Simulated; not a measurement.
# TmSi2Au2, PBE: a self-consistent calculation at fixed positions

Program: an electronic-structure code (development build), plane waves with its own PAW datasets. The cell is a known structure type with other elements put in, at an estimated volume. It was generated, and needn't be a real material.

## Input

Lengths are in Å, energies in eV and positions fractional. Keys for the starting density, mixing and convergence are left out.

```yaml
crystal:
  lattice:
    - [0.0, 4.171857, 0.0]
    - [4.171857, 0.0, 0.0]
    - [2.085929, 2.085929, -4.997134]
  atoms:
    - { symbol: Tm, position: [0.0, 0.0, 0.0] }
    - { symbol: Si, position: [0.39, 0.39, 0.22] }
    - { symbol: Si, position: [0.61, 0.61, 0.78] }
    - { symbol: Au, position: [0.75, 0.25, 0.5] }
    - { symbol: Au, position: [0.25, 0.75, 0.5] }
kpoints:
  mp_grid: { grid: [5, 5, 4], shift: [0.0, 0.0, 0.5] }
magnetization:
  spin_polarized: false
scf:
  occupations: { method: fermi_dirac }
  lower_state_search: "off"
hamiltonian:
  pseudopotentials: { kind: paw }
  xc: pbe
basis:
  ecutwfc: 420
```

## Result

- Free energy: -40484.1249 eV per cell, -8096.8250 eV per atom (its zero depends on the PAW datasets)
- Energy extrapolated to zero smearing: -40483.9318 eV per cell
- Valence electrons: 69
- k-points at the start of the run: 30
- Spin: not polarised

Electrons near each atom are the smooth valence density's integral over a sphere (radii in Å: Tm 1.40, Si 1.40, Au 1.40). The spheres may overlap, only waves up to 11 Å⁻¹ are summed, and the values aren't ionic charges.

| Atom | Electrons |
|---|---|
| Tm 1 | 20.89 |
| Si 2 | 3.81 |
| Si 3 | 3.81 |
| Au 4 | 18.14 |
| Au 5 | 18.14 |

Long-wave Fourier components of the smooth valence density, as its integral over the cell times exp(-iG·r), in electrons:

| h k l | d, Å | Re | Im |
|---|---|---|---|
| 0 0 1 | 4.997 | -10.9 | 0.00 |
| 0 1 1 | 3.850 | 15.0 | 0.00 |
| 1 0 1 | 3.850 | 15.0 | 0.00 |
| 0 1 0 | 3.850 | 15.0 | 0.00 |
| 1 0 0 | 3.850 | 15.0 | 0.00 |
| 1 1 1 | 2.950 | -5.41 | 0.00 |
| 1 -1 0 | 2.950 | -5.41 | 0.00 |
| 0 1 2 | 2.603 | 15.0 | 0.00 |
| 1 0 2 | 2.603 | 15.0 | 0.00 |
| 0 1 -1 | 2.603 | 15.0 | 0.00 |
| 1 0 -1 | 2.603 | 15.0 | 0.00 |
| 1 1 2 | 2.540 | 34.2 | 0.00 |
| 1 -1 1 | 2.540 | 34.2 | 0.00 |
| 1 -1 -1 | 2.540 | 34.2 | 0.00 |

This state isn't known to be the ground state.
